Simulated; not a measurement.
# Ca3YPd4Pb2, r2SCAN: a self-consistent calculation at fixed positions

Program: an electronic-structure code (development build), plane waves with its own PAW datasets. The cell is a crystal's, with a point defect. It was generated, and needn't be a real material.

## Input

Lengths are in Å, energies in eV and positions fractional. Keys for the starting density, mixing and convergence are left out.

```yaml
crystal:
  lattice:
    - [7.961112, -0.147065, 0.280114]
    - [-0.147065, 7.949873, 0.068616]
    - [0.133311, 0.032655, 3.786351]
  atoms:
    - { symbol: Ca, position: [0.167141, 0.68313, 0.505499] }
    - { symbol: Ca, position: [0.324483, 0.169306, 0.500795] }
    - { symbol: Ca, position: [0.820579, 0.318503, 0.515106] }
    - { symbol: "Y", position: [0.672365, 0.824825, 0.500126] }
    - { symbol: Pd, position: [0.61233, 0.130061, 0.991944] }
    - { symbol: Pd, position: [0.871321, 0.621254, 0.00728] }
    - { symbol: Pd, position: [0.364688, 0.876244, 0.988012] }
    - { symbol: Pd, position: [0.122988, 0.376407, 0.995503] }
    - { symbol: Pb, position: [0.010102, 0.004498, 0.990631] }
    - { symbol: Pb, position: [0.49833, 0.49584, 0.011202] }
kpoints:
  mp_grid: { grid: [3, 3, 5], shift: [0.0, 0.0, 0.0] }
magnetization:
  spin_polarized: false
scf:
  occupations: { method: fermi_dirac }
  lower_state_search: "off"
hamiltonian:
  pseudopotentials: { kind: paw }
  xc: r2scan
basis:
  ecutwfc: 500
```

## Result

- Free energy: -61116.3655 eV per cell, -6111.6366 eV per atom (its zero depends on the PAW datasets)
- Energy extrapolated to zero smearing: -61116.2842 eV per cell
- Valence electrons: 141
- k-points at the start of the run: 23
- Spin: not polarised

Electrons near each atom are the smooth valence density's integral over a sphere (radii in Å: Ca 1.40, Y 1.40, Pd 1.40, Pb 1.40). The spheres may overlap, only waves up to 11 Å⁻¹ are summed, and the values aren't ionic charges.

| Atom | Electrons |
|---|---|
| Ca 1 | 8.48 |
| Ca 2 | 8.48 |
| Ca 3 | 8.47 |
| Y 4 | 8.74 |
| Pd 5 | 17.32 |
| Pd 6 | 17.29 |
| Pd 7 | 17.32 |
| Pd 8 | 17.27 |
| Pb 9 | 12.06 |
| Pb 10 | 12.04 |

Long-wave Fourier components of the smooth valence density, as its integral over the cell times exp(-iG·r), in electrons:

| h k l | d, Å | Re | Im |
|---|---|---|---|
| 0 1 0 | 7.945 | 0.64 | -0.56 |
| 1 0 0 | 7.942 | -0.50 | -1.43 |
| 1 -1 0 | 5.726 | -15.8 | -3.96 |
| 1 1 0 | 5.513 | -15.3 | -1.54 |
| 0 2 0 | 3.972 | 2.65 | -0.21 |
| 2 0 0 | 3.971 | 3.49 | -1.70 |
| 0 0 1 | 3.779 | 46.8 | 2.29 |
| 1 -2 0 | 3.608 | -19.1 | -1.92 |
| 2 -1 0 | 3.607 | 18.5 | 2.32 |
| 1 0 1 | 3.510 | 0.40 | -1.41 |
| 1 2 0 | 3.500 | 19.6 | -0.77 |
| 2 1 0 | 3.499 | -18.4 | -3.51 |
| 0 1 1 | 3.438 | -0.30 | 1.22 |
| 0 1 -1 | 3.387 | -1.91 | -2.96 |

This state isn't known to be the ground state.
